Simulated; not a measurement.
# H4Cl4Hg6Mo2, r2SCAN: a self-consistent calculation at fixed positions

Program: an electronic-structure code (development build), plane waves with its own PAW datasets. The cell is a known structure type with other elements put in, at an estimated volume. It was generated, and needn't be a real material.

## Input

Lengths are in Å, energies in eV and positions fractional. Keys for the starting density, mixing and convergence are left out.

```yaml
crystal:
  lattice:
    - [10.531442, 0.0, 0.0]
    - [0.0, 4.438495, 0.0]
    - [0.0, 0.0, 7.887742]
  atoms:
    - { symbol: H, position: [0.117324, 0.215257, 0.041424] }
    - { symbol: H, position: [0.382676, 0.784743, 0.541424] }
    - { symbol: H, position: [0.882676, 0.215257, 0.041424] }
    - { symbol: H, position: [0.617324, 0.784743, 0.541424] }
    - { symbol: Cl, position: [0.2487, 0.2325, 0.1954] }
    - { symbol: Cl, position: [0.2513, 0.7675, 0.6954] }
    - { symbol: Cl, position: [0.7513, 0.2325, 0.1954] }
    - { symbol: Cl, position: [0.7487, 0.7675, 0.6954] }
    - { symbol: Hg, position: [0.0, 0.748, 0.213] }
    - { symbol: Hg, position: [0.5, 0.252, 0.713] }
    - { symbol: Hg, position: [0.0, 0.274, 0.49] }
    - { symbol: Hg, position: [0.5, 0.726, 0.99] }
    - { symbol: Hg, position: [0.0, 0.256, 0.919] }
    - { symbol: Hg, position: [0.5, 0.744, 0.419] }
    - { symbol: Mo, position: [0.0, 0.3215, 0.25] }
    - { symbol: Mo, position: [0.5, 0.6785, 0.75] }
kpoints:
  mp_grid: { grid: [2, 4, 3], shift: [0.0, 0.0, 0.0] }
magnetization:
  spin_polarized: false
scf:
  occupations: { method: fermi_dirac }
  lower_state_search: "off"
hamiltonian:
  pseudopotentials: { kind: paw }
  xc: r2scan
total_charge: 1
basis:
  ecutwfc: 500
```

## Result

- Free energy: -97272.0813 eV per cell, -6079.5051 eV per atom (its zero depends on the PAW datasets)
- Energy extrapolated to zero smearing: -97271.9505 eV per cell
- Valence electrons: 179
- k-points at the start of the run: 12
- Spin: not polarised

Electrons near each atom are the smooth valence density's integral over a sphere (radii in Å: H 0.66, Cl 1.28, Hg 1.40, Mo 1.40). The spheres may overlap, only waves up to 11 Å⁻¹ are summed, and the values aren't ionic charges.

| Atom | Electrons |
|---|---|
| H 1 | 0.69 |
| H 2 | 0.69 |
| H 3 | 0.69 |
| H 4 | 0.69 |
| Cl 5 | 6.14 |
| Cl 6 | 6.14 |
| Cl 7 | 6.14 |
| Cl 8 | 6.14 |
| Hg 9 | 19.71 |
| Hg 10 | 19.71 |
| Hg 11 | 19.52 |
| Hg 12 | 19.52 |
| Hg 13 | 18.87 |
| Hg 14 | 18.87 |
| Mo 15 | 15.39 |
| Mo 16 | 15.39 |

Long-wave Fourier components of the smooth valence density, as its integral over the cell times exp(-iG·r), in electrons:

| h k l | d, Å | Re | Im |
|---|---|---|---|
| 1 0 1 | 6.313 | 6.27 | -44.4 |
| 1 0 -1 | 6.313 | 6.27 | 44.4 |
| 2 0 0 | 5.266 | 101 | 0.00 |
| 0 1 0 | 4.439 | -12.5 | 0.00 |
| 1 1 0 | 4.090 | 0.00 | -50.1 |
| 1 -1 0 | 4.090 | 0.00 | 50.1 |
| 0 0 2 | 3.944 | -12.8 | 2.32 |
| 0 1 1 | 3.868 | 5.91 | 1.24 |
| 0 1 -1 | 3.868 | -5.91 | 1.24 |
| 1 1 1 | 3.631 | 3.70 | 7.84 |
| 1 1 -1 | 3.631 | 3.70 | -7.84 |
| 1 -1 1 | 3.631 | 3.70 | 7.84 |
| 1 -1 -1 | 3.631 | 3.70 | -7.84 |
| 2 1 0 | 3.394 | -14.8 | 0.00 |

This state isn't known to be the ground state.
